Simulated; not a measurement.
# B2Lu2Cd2S6, r2SCAN: a self-consistent calculation at fixed positions

Program: an electronic-structure code (development build), plane waves with its own PAW datasets. The cell is a known structure type with other elements put in, at an estimated volume. It was generated, and needn't be a real material.

## Input

Lengths are in Å, energies in eV and positions fractional. Keys for the starting density, mixing and convergence are left out.

```yaml
crystal:
  lattice:
    - [3.717757, 0.0, 0.0]
    - [1.858879, -7.044414, 0.0]
    - [0.0, 0.0, -9.76455]
  atoms:
    - { symbol: B, position: [0.74838, 0.50324, 0.25] }
    - { symbol: B, position: [0.25162, 0.49676, 0.75] }
    - { symbol: Lu, position: [0.0, 0.0, 0.5] }
    - { symbol: Lu, position: [0.0, 0.0, 0.0] }
    - { symbol: Cd, position: [0.45883, 0.08234, 0.25] }
    - { symbol: Cd, position: [0.54117, 0.91766, 0.75] }
    - { symbol: S, position: [0.37814, 0.24372, 0.4571] }
    - { symbol: S, position: [0.62186, 0.75628, 0.9571] }
    - { symbol: S, position: [0.62186, 0.75628, 0.5429] }
    - { symbol: S, position: [0.37814, 0.24372, 0.0429] }
    - { symbol: S, position: [0.0632, 0.8736, 0.25] }
    - { symbol: S, position: [0.9368, 0.1264, 0.75] }
kpoints:
  mp_grid: { grid: [5, 3, 2], shift: [0.5, 0.5, 0.5] }
magnetization:
  spin_polarized: false
scf:
  occupations: { method: fermi_dirac }
  lower_state_search: "off"
hamiltonian:
  pseudopotentials: { kind: paw }
  xc: r2scan
basis:
  ecutwfc: 500
```

## Result

- Free energy: -51772.8234 eV per cell, -4314.4019 eV per atom (its zero depends on the PAW datasets)
- Energy extrapolated to zero smearing: -51772.8220 eV per cell
- Valence electrons: 132
- k-points at the start of the run: 8
- Spin: not polarised

Electrons near each atom are the smooth valence density's integral over a sphere (radii in Å: B 1.15, Lu 1.40, Cd 1.40, S 1.32). The spheres may overlap, only waves up to 11 Å⁻¹ are summed, and the values aren't ionic charges.

| Atom | Electrons |
|---|---|
| B 1 | 1.72 |
| B 2 | 1.72 |
| Lu 3 | 23.16 |
| Lu 4 | 23.16 |
| Cd 5 | 19.30 |
| Cd 6 | 19.30 |
| S 7 | 5.49 |
| S 8 | 5.49 |
| S 9 | 5.49 |
| S 10 | 5.49 |
| S 11 | 5.60 |
| S 12 | 5.60 |

Long-wave Fourier components of the smooth valence density, as its integral over the cell times exp(-iG·r), in electrons:

| h k l | d, Å | Re | Im |
|---|---|---|---|
| 0 1 0 | 7.044 | 80.9 | 0.00 |
| 0 1 1 | 5.713 | -15.6 | 0.00 |
| 0 1 -1 | 5.713 | 15.6 | 0.00 |
| 0 0 2 | 4.882 | 11.3 | 0.00 |
| 0 1 2 | 4.013 | 10.5 | 0.00 |
| 0 1 -2 | 4.013 | 10.5 | 0.00 |
| 1 0 0 | 3.595 | 5.24 | 0.00 |
| 1 1 0 | 3.595 | 5.24 | 0.00 |
| 0 2 0 | 3.522 | 41.8 | 0.00 |
| 1 0 1 | 3.373 | -9.72 | 0.00 |
| 1 0 -1 | 3.373 | 9.72 | 0.00 |
| 1 1 1 | 3.373 | 9.72 | 0.00 |
| 1 1 -1 | 3.373 | -9.72 | 0.00 |
| 0 2 1 | 3.313 | -18.7 | 0.00 |

This state isn't known to be the ground state.
